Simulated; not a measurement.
# PrHg, a composed functional: a self-consistent calculation at fixed positions

Program: an electronic-structure code (development build), plane waves with its own PAW datasets. The cell matches entry 1523854 of the Crystallography Open Database, at 1.032 times its volume per atom.

## Input

Lengths are in Å, energies in eV and positions fractional. Keys for the starting density, mixing and convergence are left out.

```yaml
crystal:
  lattice:
    - [3.83963501, 0.0, 0.0]
    - [0.0, 3.83963501, 0.0]
    - [0.0, 0.0, 3.83963501]
  atoms:
    - { symbol: Pr, position: [0.5, 0.5, 0.5], spin: 2.0 }
    - { symbol: Hg, position: [0.0, 0.0, 0.0] }
kpoints:
  mp_grid: { grid: [3, 3, 3], shift: [0, 0, 0] }
magnetization:
  spin_polarized: true
scf:
  occupations: { method: gaussian, width: 0.062 }
hamiltonian:
  pseudopotentials: { kind: paw }
  xc:
    exchange: pbe
    correlation: pbe
    exx: { coeff: 0.464, omega: 0.312 }
basis:
  ecutwfc: 420
```

## Result

The hybrid ran on the mesh above. Its free energy and density were then corrected to a 5×5×5 mesh, by adding the change that a PBE run showed between the two meshes.

- Free energy: -20761.6117 eV per cell, -10380.8058 eV per atom (its zero depends on the PAW datasets)
- Valence electrons: 33
- Spin: collinear
- Total spin moment of the cell: about 2.9 μB

Electrons near each atom are the smooth valence density's integral over a sphere (radii in Å: Pr 1.40, Hg 1.40). The spheres may overlap, only waves up to 11 Å⁻¹ are summed, and the values aren't ionic charges. The spin moments are the program's own, from other spheres that don't overlap.

| Atom | Electrons | Spin moment, μB |
|---|---|---|
| Pr 1 | 10.31 | 2.21 |
| Hg 2 | 18.67 | 0.02 |

Long-wave Fourier components of the smooth valence density, as its integral over the cell times exp(-iG·r), in electrons:

| h k l | d, Å | Re | Im |
|---|---|---|---|
| 0 0 1 | 3.840 | 7.49 | 0.00 |
| 0 1 0 | 3.840 | 7.49 | 0.00 |
| 1 0 0 | 3.840 | 7.47 | 0.00 |
| 0 1 1 | 2.715 | 16.1 | 0.00 |
| 0 1 -1 | 2.715 | 16.1 | 0.00 |
| 1 0 1 | 2.715 | 16.1 | 0.00 |
| 1 0 -1 | 2.715 | 16.1 | 0.00 |
| 1 1 0 | 2.715 | 16.1 | 0.00 |
| 1 -1 0 | 2.715 | 16.1 | 0.00 |
| 1 1 1 | 2.217 | 5.75 | 0.00 |
| 1 1 -1 | 2.217 | 5.75 | 0.00 |
| 1 -1 1 | 2.217 | 5.73 | 0.00 |
| 1 -1 -1 | 2.217 | 5.75 | 0.00 |
| 0 0 2 | 1.920 | 9.42 | 0.00 |

A later search on this cell and these settings reached a lower state, so the state above isn't the ground state. An open f shell has many self-consistent states, and a run often ends in a higher one.
